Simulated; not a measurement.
# NiH, PBEsol: a self-consistent calculation at fixed positions

Program: an electronic-structure code (development build), plane waves with its own PAW datasets. The cell is a known structure type with other elements put in, at an estimated volume. It was generated, and needn't be a real material.

## Input

Lengths are in Å, energies in eV and positions fractional. Keys for the starting density, mixing and convergence are left out.

```yaml
crystal:
  lattice:
    - [2.50864, 0.0, 0.0]
    - [0.0, 2.50864, 0.0]
    - [0.0, 0.0, 2.50864]
  atoms:
    - { symbol: Ni, position: [0.0, 0.0, 0.0] }
    - { symbol: H, position: [0.5, 0.5, 0.5] }
kpoints:
  mp_grid: { grid: [7, 7, 7], shift: [0.0, 0.0, 0.0] }
magnetization:
  spin_polarized: false
scf:
  occupations: { method: fermi_dirac }
  lower_state_search: "off"
hamiltonian:
  pseudopotentials: { kind: paw }
  xc: pbesol
basis:
  ecutwfc: 420
```

## Result

- Free energy: -5819.7804 eV per cell, -2909.8902 eV per atom (its zero depends on the PAW datasets)
- Energy extrapolated to zero smearing: -5819.7514 eV per cell
- Valence electrons: 19
- k-points at the start of the run: 20
- Spin: not polarised

Electrons near each atom are the smooth valence density's integral over a sphere (radii in Å: Ni 1.38, H 0.66). The spheres may overlap, only waves up to 11 Å⁻¹ are summed, and the values aren't ionic charges.

| Atom | Electrons |
|---|---|
| Ni 1 | 17.65 |
| H 2 | 0.51 |

Long-wave Fourier components of the smooth valence density, as its integral over the cell times exp(-iG·r), in electrons:

| h k l | d, Å | Re | Im |
|---|---|---|---|
| 0 0 1 | 2.509 | 11.8 | 0.00 |
| 0 1 0 | 2.509 | 11.8 | 0.00 |
| 1 0 0 | 2.509 | 11.8 | 0.00 |
| 0 1 1 | 1.774 | 9.68 | 0.00 |
| 0 1 -1 | 1.774 | 9.68 | 0.00 |
| 1 0 1 | 1.774 | 9.68 | 0.00 |
| 1 0 -1 | 1.774 | 9.68 | 0.00 |
| 1 1 0 | 1.774 | 9.68 | 0.00 |
| 1 -1 0 | 1.774 | 9.68 | 0.00 |
| 1 1 1 | 1.448 | 7.36 | 0.00 |
| 1 1 -1 | 1.448 | 7.36 | 0.00 |
| 1 -1 1 | 1.448 | 7.36 | 0.00 |
| 1 -1 -1 | 1.448 | 7.36 | 0.00 |
| 0 0 2 | 1.254 | 6.19 | 0.00 |

This state isn't known to be the ground state.
